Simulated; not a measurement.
# S2, PBE: a self-consistent calculation at fixed positions

Program: an electronic-structure code (development build), plane waves with its own PAW datasets. The system is an isolated atom, molecule or cluster in a periodic box.

## Input

Lengths are in Å, energies in eV and positions fractional. Keys for the starting density, mixing and convergence are left out.

```yaml
crystal:
  lattice:
    - [12.594727, 0.0, 0.0]
    - [0.0, 10.278521, 0.0]
    - [0.0, 0.0, 11.072137]
  atoms:
    - { symbol: S, position: [0.685108, 0.560251, 0.514009] }
    - { symbol: S, position: [0.600689, 0.703666, 0.656255] }
kpoints:
  mp_grid: { grid: [1, 1, 1], shift: [0.0, 0.0, 0.0] }
magnetization:
  spin_polarized: false
scf:
  occupations: { method: fermi_dirac }
  lower_state_search: "off"
hamiltonian:
  pseudopotentials: { kind: paw }
  xc: pbe
basis:
  ecutwfc: 420
```

## Result

- Free energy: -1800.9495 eV per cell, -900.4748 eV per atom (its zero depends on the PAW datasets)
- Energy extrapolated to zero smearing: -1800.8109 eV per cell
- Valence electrons: 12
- k-points at the start of the run: 1
- Spin: not polarised

Electrons near each atom are the smooth valence density's integral over a sphere (radii in Å: S 1.32). The spheres may overlap, only waves up to 11 Å⁻¹ are summed, and the values aren't ionic charges.

| Atom | Electrons |
|---|---|
| S 1 | 4.81 |
| S 2 | 4.81 |

Long-wave Fourier components of the smooth valence density, as its integral over the cell times exp(-iG·r), in electrons:

| h k l | d, Å | Re | Im |
|---|---|---|---|
| 1 0 0 | 12.595 | -6.85 | 8.59 |
| 0 0 1 | 11.072 | -8.73 | 5.17 |
| 0 1 0 | 10.278 | -6.77 | 7.38 |
| 1 0 1 | 8.316 | 1.44 | -10.4 |
| 1 0 -1 | 8.316 | 7.61 | -2.89 |
| 1 1 0 | 7.963 | -1.61 | -10.2 |
| 1 -1 0 | 7.963 | 8.01 | -0.55 |
| 0 1 1 | 7.533 | 1.35 | -6.45 |
| 0 1 -1 | 7.533 | 9.90 | -3.00 |
| 1 1 1 | 6.465 | 5.10 | 6.16 |
| 1 1 -1 | 6.465 | -3.51 | 8.82 |
| 1 -1 1 | 6.465 | -7.80 | 5.38 |
| 1 -1 -1 | 6.465 | -3.63 | -1.82 |
| 2 0 0 | 6.297 | -1.88 | -8.22 |

This state isn't known to be the ground state.
